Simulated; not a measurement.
# Mn2, a composed functional: a self-consistent calculation at fixed positions

Program: an electronic-structure code (development build), plane waves with its own PAW datasets. The cell is a known structure type with other elements put in, at an estimated volume. It was generated, and needn't be a real material.

## Input

Lengths are in Å, energies in eV and positions fractional. Keys for the starting density, mixing and convergence are left out.

```yaml
crystal:
  lattice:
    - [0.0, 1.930261, 1.930261]
    - [3.860522, 0.0, 3.860522]
    - [1.930261, 1.930261, 0.0]
  atoms:
    - { symbol: Mn, position: [0.0, 0.0, 0.0], spin: 4.5 }
    - { symbol: Mn, position: [0.0, 0.5, 0.0], spin: 4.5 }
kpoints:
  mp_grid: { grid: [8, 4, 8], shift: [0.0, 0.0, 0.0] }
magnetization:
  spin_polarized: true
scf:
  occupations: { method: gaussian, width: 0.0119 }
hamiltonian:
  pseudopotentials: { kind: paw }
  xc:
    exchange: { pbe: { weight: 1.0, kappa: 0.556, mu: 0.1419 } }
    correlation: lyp
basis:
  ecutwfc: 420
```

## Result

- Free energy: -7739.0343 eV per cell, -3869.5171 eV per atom (its zero depends on the PAW datasets)
- Energy extrapolated to zero smearing: -7739.0339 eV per cell
- Valence electrons: 30
- k-points at the start of the run: 132 (the crystal's symmetry wasn't imposed)
- Spin: collinear
- Total spin moment of the cell: about 0.0 μB

Electrons near each atom are the smooth valence density's integral over a sphere (radii in Å: Mn 1.40). The spheres may overlap, only waves up to 11 Å⁻¹ are summed, and the values aren't ionic charges. The spin moments are the program's own, from other spheres that don't overlap.

| Atom | Electrons | Spin moment, μB |
|---|---|---|
| Mn 1 | 14.42 | -2.80 |
| Mn 2 | 14.42 | 2.76 |

Long-wave Fourier components of the smooth valence density, as its integral over the cell times exp(-iG·r), in electrons:

| h k l | d, Å | Re | Im |
|---|---|---|---|
| 0 0 1 | 2.229 | 16.6 | 0.00 |
| 0 2 0 | 2.229 | 16.6 | 0.00 |
| 1 0 0 | 2.229 | 16.6 | 0.00 |
| 1 2 1 | 2.229 | 16.6 | 0.00 |
| 0 2 1 | 1.930 | 14.4 | 0.00 |
| 1 0 1 | 1.930 | 14.4 | 0.00 |
| 1 2 0 | 1.930 | 14.4 | 0.00 |
| 0 2 -1 | 1.365 | 8.95 | 0.00 |
| 1 0 -1 | 1.365 | 8.89 | 0.00 |
| 1 2 2 | 1.365 | 8.89 | 0.00 |
| 1 4 1 | 1.365 | 8.95 | 0.00 |
| 1 -2 0 | 1.365 | 8.95 | 0.00 |
| 2 2 1 | 1.365 | 8.89 | 0.00 |
| 0 2 2 | 1.164 | 6.26 | 0.00 |

This state isn't known to be the ground state.
